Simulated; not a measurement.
# Bi2Cd2I2Se4, PBE: a self-consistent calculation at fixed positions

Program: an electronic-structure code (development build), plane waves with its own PAW datasets. The cell is a slab in vacuum. It was generated, and needn't be a real material.

## Input

Lengths are in Å, energies in eV and positions fractional. Keys for the starting density, mixing and convergence are left out.

```yaml
crystal:
  lattice:
    - [9.992296, 0.0, 0.0]
    - [0.221196, -7.057358, 0.0]
    - [0.0, 0.0, 11.625971]
  atoms:
    - { symbol: Bi, position: [0.30975, 0.407503, 0.244487] }
    - { symbol: Bi, position: [0.669235, 0.426369, 0.103648] }
    - { symbol: Cd, position: [0.518183, 0.888768, 0.178825] }
    - { symbol: Cd, position: [0.0071, 0.813322, 0.188335] }
    - { symbol: I, position: [0.915755, 0.559534, 0.323956] }
    - { symbol: I, position: [0.060388, 0.294756, 0.062376] }
    - { symbol: Se, position: [0.268127, 0.73232, 0.151555] }
    - { symbol: Se, position: [0.74193, 0.095802, 0.197537] }
    - { symbol: Se, position: [0.546513, 0.594189, 0.307657] }
    - { symbol: Se, position: [0.469172, 0.263979, 0.040452] }
kpoints:
  mp_grid: { grid: [2, 3, 1], shift: [0.0, 0.0, 0.0] }
magnetization:
  spin_polarized: false
scf:
  occupations: { method: fermi_dirac }
  lower_state_search: "off"
hamiltonian:
  pseudopotentials: { kind: paw }
  xc: pbe
basis:
  ecutwfc: 420
```

## Result

- Free energy: -78205.2042 eV per cell, -7820.5204 eV per atom (its zero depends on the PAW datasets)
- Energy extrapolated to zero smearing: -78205.1981 eV per cell
- Valence electrons: 168
- k-points at the start of the run: 4
- Spin: not polarised

Electrons near each atom are the smooth valence density's integral over a sphere (radii in Å: Bi 1.40, Cd 1.40, I 1.40, Se 1.40). The spheres may overlap, only waves up to 11 Å⁻¹ are summed, and the values aren't ionic charges.

| Atom | Electrons |
|---|---|
| Bi 1 | 12.68 |
| Bi 2 | 12.82 |
| Cd 3 | 18.64 |
| Cd 4 | 18.60 |
| I 5 | 15.12 |
| I 6 | 15.04 |
| Se 7 | 15.00 |
| Se 8 | 14.90 |
| Se 9 | 14.93 |
| Se 10 | 15.00 |

Long-wave Fourier components of the smooth valence density, as its integral over the cell times exp(-iG·r), in electrons:

| h k l | d, Å | Re | Im |
|---|---|---|---|
| 0 0 1 | 11.626 | 58.8 | -125 |
| 1 0 0 | 9.987 | -15.1 | 4.28 |
| 1 0 1 | 7.576 | -3.04 | 2.07 |
| 1 0 -1 | 7.576 | -15.4 | -17.7 |
| 0 1 0 | 7.057 | -22.8 | 6.36 |
| 0 1 1 | 6.033 | 30.2 | -6.51 |
| 0 1 -1 | 6.033 | -15.0 | -34.0 |
| 1 1 0 | 5.851 | 6.41 | 12.8 |
| 0 0 2 | 5.813 | -45.1 | -57.0 |
| 1 -1 0 | 5.680 | -8.19 | -0.54 |
| 1 1 1 | 5.226 | 19.8 | 0.87 |
| 1 1 -1 | 5.226 | -3.36 | 16.5 |
| 1 -1 1 | 5.104 | -3.46 | 7.69 |
| 1 -1 -1 | 5.104 | -13.4 | -8.95 |

This state isn't known to be the ground state.
